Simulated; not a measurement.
# Dy2Ga4, PBE: a self-consistent calculation at fixed positions

Program: an electronic-structure code (development build), plane waves with its own PAW datasets. The cell is a known structure type with other elements put in, then strained and with its atoms displaced. It was generated, and needn't be a real material.

## Input

Lengths are in Å, energies in eV and positions fractional. Keys for the starting density, mixing and convergence are left out.

```yaml
crystal:
  lattice:
    - [-2.226695, 3.550381, 4.188213]
    - [4.298627, -0.087201, -0.006217]
    - [2.083873, 3.430366, -4.160231]
  atoms:
    - { symbol: Dy, position: [0.773134, 0.543951, 0.681757] }
    - { symbol: Dy, position: [0.155203, 0.401998, 0.297934] }
    - { symbol: Ga, position: [0.206998, 0.170504, 0.890425] }
    - { symbol: Ga, position: [0.619596, 0.13602, 0.306937] }
    - { symbol: Ga, position: [0.817833, 0.86653, 0.096631] }
    - { symbol: Ga, position: [0.366498, 0.870444, 0.684752] }
kpoints:
  mp_grid: { grid: [4, 5, 4], shift: [0.5, 0.0, 0.5] }
magnetization:
  spin_polarized: false
scf:
  occupations: { method: fermi_dirac }
  lower_state_search: "off"
hamiltonian:
  pseudopotentials: { kind: paw }
  xc: pbe
basis:
  ecutwfc: 420
```

## Result

- Free energy: -36338.7724 eV per cell, -6056.4621 eV per atom (its zero depends on the PAW datasets)
- Energy extrapolated to zero smearing: -36338.0016 eV per cell
- Valence electrons: 92
- k-points at the start of the run: 40
- Spin: not polarised

Electrons near each atom are the smooth valence density's integral over a sphere (radii in Å: Dy 1.40, Ga 1.40). The spheres may overlap, only waves up to 11 Å⁻¹ are summed, and the values aren't ionic charges.

| Atom | Electrons |
|---|---|
| Dy 1 | 17.95 |
| Dy 2 | 17.97 |
| Ga 3 | 12.11 |
| Ga 4 | 12.08 |
| Ga 5 | 12.13 |
| Ga 6 | 12.12 |

Long-wave Fourier components of the smooth valence density, as its integral over the cell times exp(-iG·r), in electrons:

| h k l | d, Å | Re | Im |
|---|---|---|---|
| 1 0 0 | 5.372 | 3.76 | 1.45 |
| 0 0 1 | 5.331 | -2.41 | -0.26 |
| 1 0 -1 | 4.171 | 7.74 | 4.29 |
| 1 -1 -1 | 3.823 | -7.24 | 0.56 |
| 0 1 0 | 3.815 | -0.58 | -6.17 |
| 1 -1 0 | 3.726 | 1.50 | -0.42 |
| 0 1 1 | 3.593 | -2.02 | -2.08 |
| 1 0 1 | 3.488 | 7.81 | -7.37 |
| 2 -1 -1 | 2.788 | -17.4 | -1.91 |
| 0 1 -1 | 2.770 | 24.2 | 1.56 |
| 1 1 0 | 2.725 | -24.5 | -4.70 |
| 1 -1 -2 | 2.720 | 26.3 | -0.88 |
| 2 0 0 | 2.686 | -28.8 | -5.46 |
| 0 0 2 | 2.666 | -24.7 | -2.48 |

This state isn't known to be the ground state.
